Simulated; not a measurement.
# PIn, a composed functional: a self-consistent calculation at fixed positions

Program: an electronic-structure code (development build), plane waves with its own PAW datasets. The cell is a known structure type with other elements put in, at an estimated volume. It was generated, and needn't be a real material.

## Input

Lengths are in Å, energies in eV and positions fractional. Keys for the starting density, mixing and convergence are left out.

```yaml
crystal:
  lattice:
    - [0.0, 2.90194, 2.90194]
    - [2.90194, 0.0, 2.90194]
    - [2.90194, 2.90194, 0.0]
  atoms:
    - { symbol: P, position: [0.0, 0.0, 0.0] }
    - { symbol: In, position: [0.5, 0.5, 0.5] }
kpoints:
  mp_grid: { grid: [3, 3, 3], shift: [0, 0, 0] }
magnetization:
  spin_polarized: false
scf:
  occupations: { method: fermi_dirac, width: 0.0661 }
hamiltonian:
  pseudopotentials: { kind: paw }
  xc:
    exchange: pbe
    correlation: pbe
    exx: { coeff: 0.347, omega: 0.258 }
basis:
  ecutwfc: 420
```

## Result

The hybrid ran on the mesh above. Its free energy and density were then corrected to a 5×5×5 mesh, by adding the change that a PBE run showed between the two meshes.

- Free energy: -6359.1495 eV per cell, -3179.5747 eV per atom (its zero depends on the PAW datasets)
- Valence electrons: 18
- k-points at the start of the run: 4
- Spin: not polarised

Electrons near each atom are the smooth valence density's integral over a sphere (radii in Å: P 1.39, In 1.40). The spheres may overlap, only waves up to 11 Å⁻¹ are summed, and the values aren't ionic charges.

| Atom | Electrons |
|---|---|
| P 1 | 4.24 |
| In 2 | 11.21 |

Long-wave Fourier components of the smooth valence density, as its integral over the cell times exp(-iG·r), in electrons:

| h k l | d, Å | Re | Im |
|---|---|---|---|
| 0 0 1 | 3.351 | -6.01 | 0.00 |
| 0 1 0 | 3.351 | -6.01 | 0.00 |
| 1 0 0 | 3.351 | -6.01 | 0.00 |
| 1 1 1 | 3.351 | -6.01 | 0.00 |
| 0 1 1 | 2.902 | 8.87 | 0.00 |
| 1 0 1 | 2.902 | 8.87 | 0.00 |
| 1 1 0 | 2.902 | 8.87 | 0.00 |
| 0 1 -1 | 2.052 | 5.29 | 0.00 |
| 1 0 -1 | 2.052 | 5.29 | 0.00 |
| 1 1 2 | 2.052 | 5.29 | 0.00 |
| 1 2 1 | 2.052 | 5.29 | 0.00 |
| 1 -1 0 | 2.052 | 5.29 | 0.00 |
| 2 1 1 | 2.052 | 5.29 | 0.00 |
| 0 1 2 | 1.750 | -3.94 | 0.00 |

This state isn't known to be the ground state.
